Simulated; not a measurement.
# Sn2Pt4NbV, PBE: a self-consistent calculation at fixed positions

Program: an electronic-structure code (development build), plane waves with its own PAW datasets. The cell is a crystal's, with a point defect. It was generated, and needn't be a real material.

## Input

Lengths are in Å, energies in eV and positions fractional. Keys for the starting density, mixing and convergence are left out.

```yaml
crystal:
  lattice:
    - [-3.293457, 6.508533, 3.174178]
    - [3.232165, -0.054469, 3.221825]
    - [3.188198, 3.206888, -0.010502]
  atoms:
    - { symbol: Sn, position: [0.990646, 0.993993, 0.011778] }
    - { symbol: Sn, position: [0.503336, 0.520138, 0.041776] }
    - { symbol: Pt, position: [0.141239, 0.40367, 0.219442] }
    - { symbol: Pt, position: [0.622051, 0.879512, 0.249187] }
    - { symbol: Pt, position: [0.374508, 0.131753, 0.733364] }
    - { symbol: Pt, position: [0.866403, 0.638528, 0.748739] }
    - { symbol: Nb, position: [0.248714, 0.740817, 0.48045] }
    - { symbol: V, position: [0.736218, 0.228865, 0.502803] }
kpoints:
  mp_grid: { grid: [3, 5, 5], shift: [0.0, 0.5, 0.0] }
magnetization:
  spin_polarized: false
scf:
  occupations: { method: fermi_dirac }
  lower_state_search: "off"
hamiltonian:
  pseudopotentials: { kind: paw }
  xc: pbe
basis:
  ecutwfc: 420
```

## Result

- Free energy: -69606.6616 eV per cell, -8700.8327 eV per atom (its zero depends on the PAW datasets)
- Energy extrapolated to zero smearing: -69606.5362 eV per cell
- Valence electrons: 126
- k-points at the start of the run: 38
- Spin: not polarised

Electrons near each atom are the smooth valence density's integral over a sphere (radii in Å: Sn 1.40, Pt 1.40, Nb 1.40, V 1.40). The spheres may overlap, only waves up to 11 Å⁻¹ are summed, and the values aren't ionic charges.

| Atom | Electrons |
|---|---|
| Sn 1 | 12.39 |
| Sn 2 | 12.56 |
| Pt 3 | 17.15 |
| Pt 4 | 17.18 |
| Pt 5 | 17.19 |
| Pt 6 | 17.10 |
| Nb 7 | 11.35 |
| V 8 | 12.05 |

Long-wave Fourier components of the smooth valence density, as its integral over the cell times exp(-iG·r), in electrons:

| h k l | d, Å | Re | Im |
|---|---|---|---|
| 1 0 0 | 7.475 | -3.03 | 0.62 |
| 0 1 0 | 3.905 | 0.02 | 2.48 |
| 1 0 1 | 3.892 | 0.98 | 1.28 |
| 0 1 1 | 3.867 | -0.46 | 5.61 |
| 1 -1 0 | 3.774 | 2.06 | 2.17 |
| 2 0 0 | 3.737 | -2.21 | -0.85 |
| 0 0 1 | 3.707 | 2.09 | -3.85 |
| 1 1 1 | 3.691 | 2.60 | -7.08 |
| 2 0 1 | 3.243 | -13.6 | -2.84 |
| 1 -1 -1 | 3.225 | -13.7 | 2.43 |
| 1 1 0 | 3.215 | -13.0 | 6.18 |
| 2 -1 0 | 3.007 | 2.32 | -1.05 |
| 1 0 -1 | 2.945 | 4.92 | -4.00 |
| 2 1 1 | 2.940 | 2.92 | 0.59 |

This state isn't known to be the ground state.
